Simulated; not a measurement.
# Co4Si4Nd2, r2SCAN: a self-consistent calculation at fixed positions

Program: an electronic-structure code (development build), plane waves with its own PAW datasets. The cell is a crystal's, with a point defect. It was generated, and needn't be a real material.

## Input

Lengths are in Å, energies in eV and positions fractional. Keys for the starting density, mixing and convergence are left out.

```yaml
crystal:
  lattice:
    - [-2.050077, 2.112046, 5.212751]
    - [4.057901, -0.002215, -0.015999]
    - [-0.004431, 8.030508, 0.165132]
  atoms:
    - { symbol: Co, position: [0.736799, 0.330245, 0.307875] }
    - { symbol: Si, position: [0.776675, 0.36094, 0.78693] }
    - { symbol: Si, position: [0.233415, 0.604972, 0.203315] }
    - { symbol: Si, position: [0.321071, 0.64249, 0.661045] }
    - { symbol: Nd, position: [0.999913, 0.008078, 0.003629] }
    - { symbol: Nd, position: [0.975391, 0.979592, 0.499536] }
    - { symbol: Si, position: [0.443097, 0.250768, 0.645998] }
    - { symbol: Co, position: [0.500723, 0.292465, 0.102399] }
    - { symbol: Co, position: [0.50123, 0.756538, 0.863295] }
    - { symbol: Co, position: [0.533218, 0.74338, 0.349413] }
kpoints:
  mp_grid: { grid: [4, 5, 3], shift: [0.5, 0.0, 0.5] }
magnetization:
  spin_polarized: false
scf:
  occupations: { method: fermi_dirac, width: 0.0676 }
  lower_state_search: standard
hamiltonian:
  pseudopotentials: { kind: paw }
  xc: r2scan
basis:
  ecutwfc: 500
```

## Result

- Free energy: -37767.6749 eV per cell, -3776.7675 eV per atom (its zero depends on the PAW datasets)
- Energy extrapolated to zero smearing: -37767.4428 eV per cell
- Valence electrons: 112
- k-points at the start of the run: 30
- Spin: not polarised

Electrons near each atom are the smooth valence density's integral over a sphere (radii in Å: Co 1.39, Si 1.40, Nd 1.40). The spheres may overlap, only waves up to 11 Å⁻¹ are summed, and the values aren't ionic charges.

| Atom | Electrons |
|---|---|
| Co 1 | 16.79 |
| Si 2 | 3.46 |
| Si 3 | 3.47 |
| Si 4 | 4.05 |
| Nd 5 | 11.49 |
| Nd 6 | 11.53 |
| Si 7 | 3.86 |
| Co 8 | 16.69 |
| Co 9 | 16.85 |
| Co 10 | 16.89 |

Long-wave Fourier components of the smooth valence density, as its integral over the cell times exp(-iG·r), in electrons:

| h k l | d, Å | Re | Im |
|---|---|---|---|
| 0 0 1 | 7.380 | 6.26 | -20.5 |
| 1 0 1 | 5.331 | 3.81 | 0.71 |
| 1 0 0 | 5.160 | -28.8 | 16.9 |
| 1 0 2 | 3.792 | 4.37 | -21.4 |
| 1 -1 0 | 3.786 | 8.81 | 7.37 |
| 0 1 0 | 3.766 | 2.40 | 2.21 |
| 0 0 2 | 3.690 | -0.78 | 19.0 |
| 1 0 -1 | 3.612 | -23.8 | -14.4 |
| 1 -1 1 | 3.583 | -8.79 | -1.43 |
| 0 1 1 | 3.572 | -15.8 | 1.88 |
| 1 -1 -1 | 3.189 | 16.4 | -10.7 |
| 0 1 -1 | 3.172 | 15.8 | -14.2 |
| 1 -1 2 | 2.854 | -8.79 | -11.4 |
| 0 1 2 | 2.852 | -10.7 | -0.75 |

This state isn't known to be the ground state.
